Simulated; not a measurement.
# Ba3Au4, r2SCAN: a self-consistent calculation at fixed positions

Program: an electronic-structure code (development build), plane waves with its own PAW datasets. The cell is a crystal's, with a point defect. It was generated, and needn't be a real material.

## Input

Lengths are in Å, energies in eV and positions fractional. Keys for the starting density, mixing and convergence are left out.

```yaml
crystal:
  lattice:
    - [8.343002, 0.119331, -0.035199]
    - [0.070629, 5.064307, -0.029476]
    - [-0.02701, -0.038214, 6.475315]
  atoms:
    - { symbol: Ba, position: [0.207664, 0.264435, 0.620926] }
    - { symbol: Ba, position: [0.341929, 0.791238, 0.17814] }
    - { symbol: Ba, position: [0.677745, 0.218883, 0.857203] }
    - { symbol: Au, position: [0.039384, 0.219558, 0.149006] }
    - { symbol: Au, position: [0.456884, 0.76764, 0.594896] }
    - { symbol: Au, position: [0.527833, 0.256275, 0.365112] }
    - { symbol: Au, position: [0.976866, 0.727434, 0.891881] }
kpoints:
  mp_grid: { grid: [2, 4, 3], shift: [0.0, 0.0, 0.0] }
magnetization:
  spin_polarized: false
scf:
  occupations: { method: gaussian, width: 0.02 }
  lower_state_search: "off"
hamiltonian:
  pseudopotentials: { kind: paw }
  xc: r2scan
basis:
  ecutwfc: 500
```

## Result

- Free energy: -70550.7063 eV per cell, -10078.6723 eV per atom (its zero depends on the PAW datasets)
- Energy extrapolated to zero smearing: -70550.7057 eV per cell
- Valence electrons: 106
- k-points at the start of the run: 14
- Spin: not polarised

Electrons near each atom are the smooth valence density's integral over a sphere (radii in Å: Ba 1.40, Au 1.40). The spheres may overlap, only waves up to 11 Å⁻¹ are summed, and the values aren't ionic charges.

| Atom | Electrons |
|---|---|
| Ba 1 | 7.35 |
| Ba 2 | 7.40 |
| Ba 3 | 7.30 |
| Au 4 | 17.78 |
| Au 5 | 17.89 |
| Au 6 | 17.86 |
| Au 7 | 17.76 |

Long-wave Fourier components of the smooth valence density, as its integral over the cell times exp(-iG·r), in electrons:

| h k l | d, Å | Re | Im |
|---|---|---|---|
| 1 0 0 | 8.340 | -5.79 | -11.1 |
| 0 0 1 | 6.475 | 0.45 | -2.04 |
| 1 0 -1 | 5.135 | 45.5 | 4.14 |
| 1 0 1 | 5.094 | 35.0 | 9.62 |
| 0 1 0 | 5.062 | 4.23 | -6.35 |
| 1 1 0 | 4.383 | 3.08 | -2.43 |
| 1 -1 0 | 4.275 | -6.47 | -0.24 |
| 2 0 0 | 4.170 | 43.4 | -2.03 |
| 0 1 -1 | 4.011 | 28.0 | 5.98 |
| 0 1 1 | 3.966 | -26.7 | 0.14 |
| 1 1 -1 | 3.654 | 6.20 | 11.0 |
| 1 1 1 | 3.606 | -6.49 | -0.47 |
| 1 -1 1 | 3.576 | 3.51 | -8.81 |
| 1 -1 -1 | 3.558 | -1.16 | -3.15 |

This state isn't known to be the ground state.
